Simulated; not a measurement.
# HSnGaCaHo2O2Cl2, PBE: a self-consistent calculation at fixed positions

Program: an electronic-structure code (development build), plane waves with its own PAW datasets. The cell is a stack of two films. It was generated, and needn't be a real material.

## Input

Lengths are in Å, energies in eV and positions fractional. Keys for the starting density, mixing and convergence are left out.

```yaml
crystal:
  lattice:
    - [4.160736, 0.075891, -0.062636]
    - [-1.219878, -6.551326, 0.087304]
    - [-0.114821, -0.083475, 7.640972]
  atoms:
    - { symbol: H, position: [0.499787, 0.747274, 0.304129] }
    - { symbol: Sn, position: [0.190018, 0.13377, 0.347127] }
    - { symbol: Ga, position: [0.332306, 0.497346, 0.16917] }
    - { symbol: Ca, position: [0.639804, 0.991174, 0.054278] }
    - { symbol: Ho, position: [0.354434, 0.681193, 0.798891] }
    - { symbol: Ho, position: [0.877308, 0.319336, 0.55505] }
    - { symbol: O, position: [0.381441, 0.493725, 0.54567] }
    - { symbol: O, position: [0.864655, 0.507206, 0.804525] }
    - { symbol: Cl, position: [0.378538, 0.103779, 0.800432] }
    - { symbol: Cl, position: [0.889603, 0.882143, 0.539098] }
kpoints:
  mp_grid: { grid: [5, 3, 3], shift: [0.0, 0.0, 0.5] }
magnetization:
  spin_polarized: false
scf:
  occupations: { method: fermi_dirac }
  lower_state_search: "off"
hamiltonian:
  pseudopotentials: { kind: paw }
  xc: pbe
basis:
  ecutwfc: 420
```

## Result

- Free energy: -37572.5218 eV per cell, -3757.2522 eV per atom (its zero depends on the PAW datasets)
- Energy extrapolated to zero smearing: -37571.8523 eV per cell
- Valence electrons: 106
- k-points at the start of the run: 23
- Spin: not polarised

Electrons near each atom are the smooth valence density's integral over a sphere (radii in Å: H 0.66, Sn 1.40, Ga 1.40, Ca 1.40, Ho 1.40, O 0.95, Cl 1.28). The spheres may overlap, only waves up to 11 Å⁻¹ are summed, and the values aren't ionic charges.

| Atom | Electrons |
|---|---|
| H 1 | 0.57 |
| Sn 2 | 12.46 |
| Ga 3 | 11.75 |
| Ca 4 | 8.58 |
| Ho 5 | 19.06 |
| Ho 6 | 19.13 |
| O 7 | 5.56 |
| O 8 | 5.58 |
| Cl 9 | 6.32 |
| Cl 10 | 6.29 |

Long-wave Fourier components of the smooth valence density, as its integral over the cell times exp(-iG·r), in electrons:

| h k l | d, Å | Re | Im |
|---|---|---|---|
| 0 0 1 | 7.637 | -13.5 | 14.6 |
| 0 1 0 | 6.527 | -13.2 | -7.44 |
| 0 1 1 | 5.014 | -10.6 | 9.89 |
| 0 1 -1 | 4.911 | 16.6 | 30.0 |
| 1 0 0 | 4.075 | -5.23 | -14.6 |
| 0 0 2 | 3.819 | -4.30 | -3.05 |
| 1 -1 0 | 3.818 | -7.06 | 25.5 |
| 1 0 -1 | 3.634 | -15.2 | -5.62 |
| 1 0 1 | 3.558 | -26.0 | -8.88 |
| 1 -1 -1 | 3.465 | -3.66 | 26.6 |
| 1 -1 1 | 3.367 | -4.20 | -18.8 |
| 0 1 2 | 3.326 | -0.16 | -4.69 |
| 0 1 -2 | 3.266 | 15.1 | -25.0 |
| 0 2 0 | 3.264 | 5.90 | -7.61 |

This state isn't known to be the ground state.
